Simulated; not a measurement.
# Pb2Cl4, a composed functional: a self-consistent calculation at fixed positions

Program: an electronic-structure code (development build), plane waves with its own PAW datasets. The cell is a known structure type with other elements put in, at an estimated volume. It was generated, and needn't be a real material.

## Input

Lengths are in Å, energies in eV and positions fractional. Keys for the starting density, mixing and convergence are left out.

```yaml
crystal:
  lattice:
    - [4.070184, 0.0, 0.0]
    - [-2.035092, 3.524884, 0.0]
    - [-2.035092, 1.174958, 12.466891]
  atoms:
    - { symbol: Pb, position: [0.0, 0.0, 0.0] }
    - { symbol: Pb, position: [0.5, 0.5, 0.5] }
    - { symbol: Cl, position: [0.123, 0.877, 0.369] }
    - { symbol: Cl, position: [0.877, 0.123, 0.631] }
    - { symbol: Cl, position: [0.289, 0.711, 0.867] }
    - { symbol: Cl, position: [0.711, 0.289, 0.133] }
kpoints:
  mp_grid: { grid: [5, 5, 2], shift: [0.5, 0.5, 0.5] }
magnetization:
  spin_polarized: false
scf:
  occupations: { method: fermi_dirac }
  lower_state_search: "off"
hamiltonian:
  pseudopotentials: { kind: paw }
  xc: { exchange: rpw86, correlation: lda }
basis:
  ecutwfc: 420
```

## Result

- Free energy: -28635.1948 eV per cell, -4772.5325 eV per atom (its zero depends on the PAW datasets)
- Energy extrapolated to zero smearing: -28635.1948 eV per cell
- Valence electrons: 56
- k-points at the start of the run: 15
- Spin: not polarised

Electrons near each atom are the smooth valence density's integral over a sphere (radii in Å: Pb 1.40, Cl 1.28). The spheres may overlap, only waves up to 11 Å⁻¹ are summed, and the values aren't ionic charges.

| Atom | Electrons |
|---|---|
| Pb 1 | 11.83 |
| Pb 2 | 11.84 |
| Cl 3 | 6.23 |
| Cl 4 | 6.23 |
| Cl 5 | 6.22 |
| Cl 6 | 6.22 |

Long-wave Fourier components of the smooth valence density, as the integral over the cell of the density times exp(-iG·r), in electrons:

| h k l | d, Å | Re | Im |
|---|---|---|---|
| 0 0 1 | 12.467 | -0.13 | 0.00 |
| 0 0 2 | 6.233 | 20.9 | 0.00 |
| 0 0 3 | 4.156 | -0.23 | 0.00 |
| 1 -1 -1 | 3.509 | 4.05 | 0.00 |
| 0 1 0 | 3.509 | 4.05 | 0.00 |
| 1 0 0 | 3.509 | 4.05 | 0.00 |
| 0 1 1 | 3.464 | 9.67 | 0.00 |
| 1 -1 0 | 3.464 | 9.67 | 0.00 |
| 1 0 -1 | 3.464 | 9.67 | 0.00 |
| 1 -1 -2 | 3.298 | 12.7 | 0.00 |
| 0 1 -1 | 3.298 | 12.7 | 0.00 |
| 1 0 1 | 3.298 | 12.7 | 0.00 |
| 1 0 -2 | 3.189 | -13.0 | 0.00 |
| 1 -1 1 | 3.189 | -13.0 | 0.00 |

This state isn't known to be the ground state.
